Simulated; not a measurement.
# BrBi4O8YbClSm, BLYP: a self-consistent calculation at fixed positions

Program: an electronic-structure code (development build), plane waves with its own PAW datasets. The cell is a stack of two films. It was generated, and needn't be a real material.

## Input

Lengths are in Å, energies in eV and positions fractional. Keys for the starting density, mixing and convergence are left out.

```yaml
crystal:
  lattice:
    - [3.804957, 0.006159, 0.007875]
    - [-0.014548, -8.911185, -0.107364]
    - [0.016983, 0.098009, 8.068427]
  atoms:
    - { symbol: Br, position: [0.66976, 0.972528, 0.112514] }
    - { symbol: Bi, position: [0.215183, 0.203115, 0.350644] }
    - { symbol: Bi, position: [0.201199, 0.7528, 0.35227] }
    - { symbol: O, position: [0.193967, 0.307617, 0.111707] }
    - { symbol: O, position: [0.652607, 0.310196, 0.345419] }
    - { symbol: O, position: [0.206733, 0.615962, 0.121218] }
    - { symbol: O, position: [0.73697, 0.607538, 0.342302] }
    - { symbol: Yb, position: [0.707944, 0.472965, 0.115522] }
    - { symbol: Cl, position: [0.077867, 0.871068, 0.640433] }
    - { symbol: Sm, position: [0.066365, 0.373683, 0.636798] }
    - { symbol: Bi, position: [0.56572, 0.103584, 0.859911] }
    - { symbol: Bi, position: [0.520573, 0.63967, 0.874466] }
    - { symbol: O, position: [0.567794, 0.215011, 0.652825] }
    - { symbol: O, position: [0.08188, 0.203169, 0.888681] }
    - { symbol: O, position: [0.532078, 0.533125, 0.641103] }
    - { symbol: O, position: [0.037493, 0.530322, 0.877186] }
kpoints:
  mp_grid: { grid: [5, 2, 3], shift: [0.5, 0.0, 0.5] }
magnetization:
  spin_polarized: false
scf:
  occupations: { method: fermi_dirac }
  lower_state_search: "off"
hamiltonian:
  pseudopotentials: { kind: paw }
  xc: blyp
basis:
  ecutwfc: 420
```

## Result

- Free energy: -80211.3011 eV per cell, -5013.2063 eV per atom (its zero depends on the PAW datasets)
- Energy extrapolated to zero smearing: -80210.9504 eV per cell
- Valence electrons: 162
- k-points at the start of the run: 16
- Spin: not polarised

Electrons near each atom are the smooth valence density's integral over a sphere (radii in Å: Br 1.40, Bi 1.40, O 0.95, Yb 1.40, Cl 1.28, Sm 1.40). The spheres may overlap, only waves up to 11 Å⁻¹ are summed, and the values aren't ionic charges.

| Atom | Electrons |
|---|---|
| Br 1 | 6.28 |
| Bi 2 | 13.10 |
| Bi 3 | 12.73 |
| O 4 | 5.61 |
| O 5 | 5.76 |
| O 6 | 5.72 |
| O 7 | 5.63 |
| Yb 8 | 22.32 |
| Cl 9 | 6.25 |
| Sm 10 | 13.79 |
| Bi 11 | 13.20 |
| Bi 12 | 13.05 |
| O 13 | 5.76 |
| O 14 | 5.70 |
| O 15 | 5.67 |
| O 16 | 5.77 |

Long-wave Fourier components of the smooth valence density, as its integral over the cell times exp(-iG·r), in electrons:

| h k l | d, Å | Re | Im |
|---|---|---|---|
| 0 1 0 | 8.909 | -37.2 | -18.0 |
| 0 0 1 | 8.067 | 13.8 | -5.17 |
| 0 1 -1 | 6.053 | -16.1 | -7.16 |
| 0 1 1 | 5.909 | -4.95 | 10.8 |
| 0 2 0 | 4.455 | -1.74 | -14.3 |
| 0 0 2 | 4.033 | -12.1 | -0.11 |
| 0 2 -1 | 3.940 | 19.3 | -20.8 |
| 0 2 1 | 3.860 | 33.5 | -10.1 |
| 1 0 0 | 3.805 | -7.01 | 0.53 |
| 0 1 -2 | 3.708 | 7.42 | -21.1 |
| 0 1 2 | 3.641 | -8.99 | 24.6 |
| 1 -1 0 | 3.503 | -2.61 | -10.7 |
| 1 1 0 | 3.495 | 0.51 | -15.9 |
| 1 0 1 | 3.447 | -9.31 | 12.9 |

This state isn't known to be the ground state.
